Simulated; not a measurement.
# Zr4Rh4, PBE +U: a self-consistent calculation at fixed positions

Program: an electronic-structure code (development build), plane waves with its own PAW datasets. The cell is disordered. It was generated, and needn't be a real material.

## Input

Lengths are in Å, energies in eV and positions fractional. Keys for the starting density, mixing and convergence are left out.

```yaml
crystal:
  lattice:
    - [5.995693, 0.244602, -0.286044]
    - [-0.49831, 5.355147, 0.350436]
    - [-0.576505, -0.780773, 5.175036]
  atoms:
    - { symbol: Zr, position: [0.394472, 0.870229, 0.628786] }
    - { symbol: Zr, position: [0.197033, 0.098667, 0.16582] }
    - { symbol: Zr, position: [0.656786, 0.358595, 0.958116] }
    - { symbol: Zr, position: [0.214959, 0.583509, 0.005435] }
    - { symbol: Rh, position: [0.608809, 0.268622, 0.442202] }
    - { symbol: Rh, position: [0.803388, 0.845415, 0.937176] }
    - { symbol: Rh, position: [0.961202, 0.030035, 0.562578] }
    - { symbol: Rh, position: [0.052489, 0.492396, 0.478302] }
kpoints:
  mp_grid: { grid: [3, 4, 4], shift: [0.0, 0.0, 0.0] }
magnetization:
  spin_polarized: false
scf:
  occupations: { method: tetrahedron }
  lower_state_search: "off"
hamiltonian:
  pseudopotentials: { kind: paw }
  xc: pbe
  hubbard:
    projectors: all-electron-ortho-atomic
    sites: [{ species: Rh, l: d, u_eff: 2.33 }]
basis:
  ecutwfc: 420
```

## Result

- Free energy: -42339.9919 eV per cell, -5292.4990 eV per atom (its zero depends on the PAW datasets)
- Valence electrons: 116
- k-points at the start of the run: 26
- Spin: not polarised

Electrons near each atom are the smooth valence density's integral over a sphere (radii in Å: Zr 1.40, Rh 1.40). The spheres may overlap, only waves up to 11 Å⁻¹ are summed, and the values aren't ionic charges.

| Atom | Electrons |
|---|---|
| Zr 1 | 10.05 |
| Zr 2 | 10.20 |
| Zr 3 | 9.97 |
| Zr 4 | 10.14 |
| Rh 5 | 16.34 |
| Rh 6 | 16.31 |
| Rh 7 | 16.28 |
| Rh 8 | 16.22 |

Eigenvalues of the Hubbard occupation matrices (for one spin):

- Rh 5 4d: 0.80 0.83 0.84 0.86 0.90
- Rh 6 4d: 0.81 0.84 0.85 0.87 0.87
- Rh 7 4d: 0.79 0.81 0.84 0.86 0.90
- Rh 8 4d: 0.78 0.82 0.85 0.88 0.88

Long-wave Fourier components of the smooth valence density, as its integral over the cell times exp(-iG·r), in electrons:

| h k l | d, Å | Re | Im |
|---|---|---|---|
| 1 0 0 | 5.914 | 14.4 | 5.76 |
| 0 1 0 | 5.363 | 6.35 | -7.04 |
| 0 0 1 | 5.178 | -11.6 | 4.73 |
| 1 0 -1 | 4.264 | 1.11 | 2.72 |
| 1 -1 0 | 4.114 | -3.57 | -2.44 |
| 0 1 -1 | 3.891 | 11.4 | 9.40 |
| 1 1 0 | 3.845 | 8.78 | 15.2 |
| 1 0 1 | 3.609 | -14.9 | 3.85 |
| 0 1 1 | 3.579 | -15.2 | 23.0 |
| 1 1 -1 | 3.370 | -5.29 | 1.03 |
| 1 -1 -1 | 3.306 | 26.0 | -2.91 |
| 1 -1 1 | 3.142 | 9.42 | 2.04 |
| 2 0 0 | 2.957 | 0.82 | -11.2 |
| 1 1 1 | 2.865 | -6.37 | 6.24 |

This state isn't known to be the ground state.
